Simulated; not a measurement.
# Fe2Yb2Ge2, r2SCAN +U: a self-consistent calculation at fixed positions

Program: an electronic-structure code (development build), plane waves with its own PAW datasets. The cell is strained, with displaced atoms. It was generated, and needn't be a real material.

## Input

Lengths are in Å, energies in eV and positions fractional. Keys for the starting density, mixing and convergence are left out.

```yaml
crystal:
  lattice:
    - [-0.031199, 4.012968, 0.042926]
    - [5.311795, -2.048867, 0.120427]
    - [-1.36454, 1.957626, -5.493368]
  atoms:
    - { symbol: Fe, position: [0.200635, 0.78217, 0.399642] }
    - { symbol: Fe, position: [0.788504, 0.186806, 0.575472] }
    - { symbol: Yb, position: [0.411263, 0.625263, 0.755809] }
    - { symbol: Yb, position: [0.534269, 0.353992, 0.240255] }
    - { symbol: Ge, position: [0.174188, 0.10398, 0.790794] }
    - { symbol: Ge, position: [0.809239, 0.903978, 0.222924] }
kpoints:
  mp_grid: { grid: [5, 4, 4], shift: [0.5, 0.5, 0.5] }
magnetization:
  spin_polarized: true
scf:
  occupations: { method: gaussian, width: 0.1807 }
hamiltonian:
  pseudopotentials: { kind: paw }
  xc: r2scan
  hubbard:
    projectors: all-electron-ortho-atomic
    sites:
      - { species: Fe, l: d, u_eff: 4.06 }
      - { species: Yb, l: f, u_eff: 4.91 }
basis:
  ecutwfc: 500
```

## Result

- Free energy: -45185.1906 eV per cell, -7530.8651 eV per atom (its zero depends on the PAW datasets)
- Energy extrapolated to zero smearing: -45185.1729 eV per cell
- Valence electrons: 108
- k-points at the start of the run: 40
- Spin: collinear
- Total spin moment of the cell: about -0.1 μB

Electrons near each atom are the smooth valence density's integral over a sphere (radii in Å: Fe 1.40, Yb 1.40, Ge 1.40). The spheres may overlap, only waves up to 11 Å⁻¹ are summed, and the values aren't ionic charges. The spin moments are the program's own, from other spheres that don't overlap.

| Atom | Electrons | Spin moment, μB |
|---|---|---|
| Fe 1 | 15.63 | -2.77 |
| Fe 2 | 15.79 | 2.66 |
| Yb 3 | 22.18 | 0.01 |
| Yb 4 | 22.20 | -0.02 |
| Ge 5 | 13.19 | 0.00 |
| Ge 6 | 13.39 | -0.01 |

Long-wave Fourier components of the smooth valence density, as its integral over the cell times exp(-iG·r), in electrons:

| h k l | d, Å | Re | Im |
|---|---|---|---|
| 0 0 1 | 5.476 | -17.0 | -2.12 |
| 0 1 0 | 5.110 | 0.74 | -1.47 |
| 0 1 -1 | 4.352 | -1.34 | 0.94 |
| 1 -1 1 | 3.644 | -8.45 | -3.37 |
| 1 0 0 | 3.643 | -17.6 | -5.08 |
| 1 -1 0 | 3.476 | 9.14 | 3.97 |
| 1 0 1 | 3.395 | 13.9 | 0.28 |
| 0 1 1 | 3.324 | -6.07 | -2.11 |
| 1 0 -1 | 2.767 | -22.1 | -3.79 |
| 0 0 2 | 2.738 | -38.2 | 2.22 |
| 0 1 -2 | 2.732 | 25.8 | -1.45 |
| 1 -1 2 | 2.726 | -21.4 | -1.38 |
| 1 -2 1 | 2.668 | 50.1 | -0.21 |
| 1 1 0 | 2.630 | 43.7 | 9.01 |

This state isn't known to be the ground state.
